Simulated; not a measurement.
# F6VHf, r2SCAN: a self-consistent calculation at fixed positions

Program: an electronic-structure code (development build), plane waves with its own PAW datasets. The cell is strained, with displaced atoms. It was generated, and needn't be a real material.

## Input

Lengths are in Å, energies in eV and positions fractional. Keys for the starting density, mixing and convergence are left out.

```yaml
crystal:
  lattice:
    - [-0.002481, 3.931388, 3.927747]
    - [3.930256, 0.001844, 3.923422]
    - [3.930718, 3.927526, 0.001381]
  atoms:
    - { symbol: F, position: [0.253171, 0.287552, 0.732789] }
    - { symbol: F, position: [0.781363, 0.749918, 0.228107] }
    - { symbol: F, position: [0.774549, 0.24113, 0.239061] }
    - { symbol: F, position: [0.250826, 0.761484, 0.750717] }
    - { symbol: F, position: [0.220948, 0.749362, 0.281146] }
    - { symbol: F, position: [0.744566, 0.24986, 0.742732] }
    - { symbol: V, position: [0.505438, 0.554951, 0.476175] }
    - { symbol: Hf, position: [0.011173, 0.004589, 0.993425] }
kpoints:
  mp_grid: { grid: [4, 4, 4], shift: [0.5, 0.5, 0.5] }
magnetization:
  spin_polarized: true
scf:
  occupations: { method: cold, width: 0.2191 }
hamiltonian:
  pseudopotentials: { kind: paw }
  xc: r2scan
basis:
  ecutwfc: 500
```

## Result

- Free energy: -23519.5943 eV per cell, -2939.9493 eV per atom (its zero depends on the PAW datasets)
- Energy extrapolated to zero smearing: -23519.5943 eV per cell
- Valence electrons: 81
- k-points at the start of the run: 32
- Spin: collinear
- Total spin moment of the cell: about 3.0 μB

Electrons near each atom are the smooth valence density's integral over a sphere (radii in Å: F 0.96, V 1.40, Hf 1.40). The spheres may overlap, only waves up to 11 Å⁻¹ are summed, and the values aren't ionic charges. The spin moments are the program's own, from other spheres that don't overlap.

| Atom | Electrons | Spin moment, μB |
|---|---|---|
| F 1 | 6.79 | 0.01 |
| F 2 | 6.89 | 0.02 |
| F 3 | 6.83 | 0.00 |
| F 4 | 6.87 | 0.01 |
| F 5 | 6.84 | 0.02 |
| F 6 | 6.80 | 0.01 |
| V 7 | 12.91 | 2.03 |
| Hf 8 | 24.85 | 0.03 |

Long-wave Fourier components of the smooth valence density, as its integral over the cell times exp(-iG·r), in electrons:

| h k l | d, Å | Re | Im |
|---|---|---|---|
| 1 0 0 | 4.540 | 13.7 | -1.21 |
| 1 1 1 | 4.536 | 10.1 | 1.11 |
| 0 0 1 | 4.534 | 9.88 | -0.47 |
| 0 1 0 | 4.534 | 10.6 | 2.96 |
| 0 1 1 | 3.932 | 41.5 | -2.78 |
| 1 0 1 | 3.929 | 41.7 | -0.27 |
| 1 1 0 | 3.925 | 41.2 | -2.50 |
| 1 -1 0 | 2.780 | 13.5 | 1.52 |
| 1 0 -1 | 2.779 | 13.8 | 2.17 |
| 2 1 1 | 2.779 | 13.7 | -4.93 |
| 1 1 2 | 2.778 | 14.0 | -0.05 |
| 1 2 1 | 2.777 | 12.9 | -2.42 |
| 0 1 -1 | 2.775 | 13.2 | -3.68 |
| 1 -1 -1 | 2.372 | 9.74 | -2.07 |

This state isn't known to be the ground state.
